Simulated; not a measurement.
# Ni2Si2Br, a composed functional: a self-consistent calculation at fixed positions

Program: an electronic-structure code (development build), plane waves with its own PAW datasets. The cell is a known structure type with other elements put in, at an estimated volume. It was generated, and needn't be a real material.

## Input

Lengths are in Å, energies in eV and positions fractional. Keys for the starting density, mixing and convergence are left out.

```yaml
crystal:
  lattice:
    - [0.0, 4.04015, 0.0]
    - [4.04015, 0.0, 0.0]
    - [2.020075, 2.020075, -4.92743]
  atoms:
    - { symbol: Ni, position: [0.75, 0.25, 0.5] }
    - { symbol: Ni, position: [0.25, 0.75, 0.5] }
    - { symbol: Si, position: [0.375, 0.375, 0.25] }
    - { symbol: Si, position: [0.625, 0.625, 0.75] }
    - { symbol: Br, position: [0.0, 0.0, 0.0] }
kpoints:
  mp_grid: { grid: [5, 5, 4], shift: [0.5, 0.5, 0.5] }
magnetization:
  spin_polarized: false
scf:
  occupations: { method: cold, width: 0.0151 }
  lower_state_search: "off"
hamiltonian:
  pseudopotentials: { kind: paw }
  xc: { exchange: r2scan, correlation: pbe }
basis:
  ecutwfc: 500
```

## Result

- Free energy: -15758.8673 eV per cell, -3151.7735 eV per atom (its zero depends on the PAW datasets)
- Energy extrapolated to zero smearing: -15758.8672 eV per cell
- Valence electrons: 51
- k-points at the start of the run: 30
- Spin: not polarised

Electrons near each atom are the smooth valence density's integral over a sphere (radii in Å: Ni 1.38, Si 1.40, Br 1.40). The spheres may overlap, only waves up to 11 Å⁻¹ are summed, and the values aren't ionic charges.

| Atom | Electrons |
|---|---|
| Ni 1 | 17.66 |
| Ni 2 | 17.66 |
| Si 3 | 3.37 |
| Si 4 | 3.37 |
| Br 5 | 6.04 |

Long-wave Fourier components of the smooth valence density, as its integral over the cell times exp(-iG·r), in electrons:

| h k l | d, Å | Re | Im |
|---|---|---|---|
| 0 0 1 | 4.927 | -27.2 | 0.00 |
| 0 1 0 | 3.738 | 1.53 | 0.00 |
| 0 1 1 | 3.738 | 1.53 | 0.00 |
| 1 0 0 | 3.738 | 1.53 | 0.00 |
| 1 0 1 | 3.738 | 1.53 | 0.00 |
| 1 1 1 | 2.857 | -22.2 | 0.00 |
| 1 -1 0 | 2.857 | -22.2 | 0.00 |
| 0 1 2 | 2.549 | 2.80 | 0.00 |
| 0 1 -1 | 2.549 | 2.79 | 0.00 |
| 1 0 2 | 2.549 | 2.80 | 0.00 |
| 1 0 -1 | 2.549 | 2.79 | 0.00 |
| 1 1 0 | 2.471 | 26.3 | 0.00 |
| 1 1 2 | 2.471 | 26.3 | 0.00 |
| 1 -1 1 | 2.471 | 26.3 | 0.00 |

This state isn't known to be the ground state.
